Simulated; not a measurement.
# DyRe3B, a composed functional: a self-consistent calculation at fixed positions

Program: an electronic-structure code (development build), plane waves with its own PAW datasets. The cell is a known structure type with other elements put in, at an estimated volume. It was generated, and needn't be a real material.

## Input

Lengths are in Å, energies in eV and positions fractional. Keys for the starting density, mixing and convergence are left out.

```yaml
crystal:
  lattice:
    - [4.185237, 0.0, 0.0]
    - [0.0, 4.185237, 0.0]
    - [0.0, 0.0, 4.185237]
  atoms:
    - { symbol: Dy, position: [0.0, 0.0, 0.0] }
    - { symbol: Re, position: [0.0, 0.5, 0.5] }
    - { symbol: Re, position: [0.5, 0.0, 0.5] }
    - { symbol: Re, position: [0.5, 0.5, 0.0] }
    - { symbol: B, position: [0.5, 0.5, 0.5] }
kpoints:
  mp_grid: { grid: [4, 4, 4], shift: [0.5, 0.5, 0.5] }
magnetization:
  spin_polarized: false
scf:
  occupations: { method: fermi_dirac }
  lower_state_search: standard
hamiltonian:
  pseudopotentials: { kind: paw }
  xc: { exchange: r2scan, correlation: pbe }
basis:
  ecutwfc: 500
```

## Result

- Free energy: -43403.3659 eV per cell, -8680.6732 eV per atom (its zero depends on the PAW datasets)
- Energy extrapolated to zero smearing: -43403.2273 eV per cell
- Valence electrons: 68
- k-points at the start of the run: 32 (the crystal's symmetry wasn't imposed)
- Spin: not polarised

Electrons near each atom are the smooth valence density's integral over a sphere (radii in Å: Dy 1.40, Re 1.40, B 1.15). The spheres may overlap, only waves up to 11 Å⁻¹ are summed, and the values aren't ionic charges.

| Atom | Electrons |
|---|---|
| Dy 1 | 18.17 |
| Re 2 | 13.88 |
| Re 3 | 13.88 |
| Re 4 | 13.88 |
| B 5 | 3.97 |

Long-wave Fourier components of the smooth valence density, as its integral over the cell times exp(-iG·r), in electrons:

| h k l | d, Å | Re | Im |
|---|---|---|---|
| 0 0 1 | 4.185 | 2.47 | 0.00 |
| 0 1 0 | 4.185 | 2.47 | 0.00 |
| 1 0 0 | 4.185 | 2.47 | 0.00 |
| 0 1 1 | 2.959 | 5.76 | 0.00 |
| 0 1 -1 | 2.959 | 5.75 | 0.00 |
| 1 0 1 | 2.959 | 5.76 | 0.00 |
| 1 0 -1 | 2.959 | 5.75 | 0.00 |
| 1 1 0 | 2.959 | 5.76 | 0.00 |
| 1 -1 0 | 2.959 | 5.75 | 0.00 |
| 1 1 1 | 2.416 | 28.1 | 0.00 |
| 1 1 -1 | 2.416 | 28.2 | 0.00 |
| 1 -1 1 | 2.416 | 28.2 | 0.00 |
| 1 -1 -1 | 2.416 | 28.2 | 0.00 |
| 0 0 2 | 2.093 | 24.4 | 0.00 |

This state isn't known to be the ground state.
